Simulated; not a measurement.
# Re2Co4, LDA with spin-orbit coupling: a self-consistent calculation at fixed positions

Program: an electronic-structure code (development build), plane waves with its own PAW datasets. The cell is a known structure type with other elements put in, then strained and with its atoms displaced. It was generated, and needn't be a real material.

## Input

Lengths are in Å, energies in eV and positions fractional. Keys for the starting density, mixing and convergence are left out.

```yaml
crystal:
  lattice:
    - [-0.012013, 3.446389, 3.225377]
    - [3.289309, 0.078914, 3.13445]
    - [3.326233, 3.392386, 0.04199]
  atoms:
    - { symbol: Re, position: [0.977053, 0.002005, 0.012206], spin: 2, spin_axis: [-0.52731, -0.04196, 0.84864] }
    - { symbol: Re, position: [0.224153, 0.243918, 0.277486], spin: 2, spin_axis: [-0.52731, -0.04196, 0.84864] }
    - { symbol: Co, position: [0.633161, 0.595967, 0.640411], spin: 3, spin_axis: [-0.52731, -0.04196, 0.84864] }
    - { symbol: Co, position: [0.110639, 0.63823, 0.613869], spin: 3, spin_axis: [-0.52731, -0.04196, 0.84864] }
    - { symbol: Co, position: [0.60694, 0.621779, 0.135733], spin: 3, spin_axis: [-0.52731, -0.04196, 0.84864] }
    - { symbol: Co, position: [0.629157, 0.13759, 0.616909], spin: 3, spin_axis: [-0.52731, -0.04196, 0.84864] }
kpoints:
  mp_grid: { grid: [5, 5, 5], shift: [0.5, 0.0, 0.5] }
magnetization:
  noncollinear: true
  spin_orbit: true
scf:
  occupations: { method: fermi_dirac }
hamiltonian:
  pseudopotentials: { kind: paw_fr }
  xc: lda
basis:
  ecutwfc: 420
```

## Result

- Free energy: -41518.5499 eV per cell, -6919.7583 eV per atom (its zero depends on the PAW datasets)
- Energy extrapolated to zero smearing: -41518.3949 eV per cell
- Valence electrons: 98
- k-points at the start of the run: 125
- Spin: spinor wavefunctions
- Total spin moment of the cell: about (0.1, -0.9, 1.0) μB

Electrons near each atom are the smooth valence density's integral over a sphere (radii in Å: Re 1.40, Co 1.39). The spheres may overlap, only waves up to 11 Å⁻¹ are summed, and the values aren't ionic charges. The spin moments are the program's own, under a smooth weight round each atom that overlaps its neighbours', so an atom can show some of a neighbour's spin and they needn't add up to the total.

| Atom | Electrons | Spin moment (x, y, z), μB |
|---|---|---|
| Re 1 | 13.65 | 0.00, -0.01, 0.01 |
| Re 2 | 13.67 | 0.00, -0.01, 0.01 |
| Co 3 | 17.45 | 0.02, -0.17, 0.20 |
| Co 4 | 17.41 | 0.01, -0.15, 0.18 |
| Co 5 | 17.40 | 0.02, -0.27, 0.31 |
| Co 6 | 17.50 | 0.03, -0.28, 0.32 |

Long-wave Fourier components of the smooth valence density, as its integral over the cell times exp(-iG·r), in electrons:

| h k l | d, Å | Re | Im |
|---|---|---|---|
| 1 0 0 | 3.850 | -7.48 | 11.7 |
| 1 1 1 | 3.828 | -9.32 | -9.55 |
| 0 0 1 | 3.764 | -12.2 | 8.05 |
| 0 1 0 | 3.707 | -11.0 | 7.42 |
| 1 0 1 | 3.378 | -4.42 | 0.69 |
| 0 1 1 | 3.313 | 2.01 | 0.45 |
| 1 1 0 | 3.157 | 4.80 | -0.44 |
| 1 1 2 | 2.375 | 11.9 | 1.26 |
| 1 -1 0 | 2.356 | 11.6 | -2.29 |
| 2 1 1 | 2.355 | 11.6 | 1.76 |
| 1 0 -1 | 2.303 | 11.1 | 0.68 |
| 1 2 1 | 2.268 | 11.5 | 0.59 |
| 0 1 -1 | 2.261 | 10.6 | 3.28 |
| 2 1 2 | 2.046 | 20.0 | -15.7 |

This state isn't known to be the ground state.
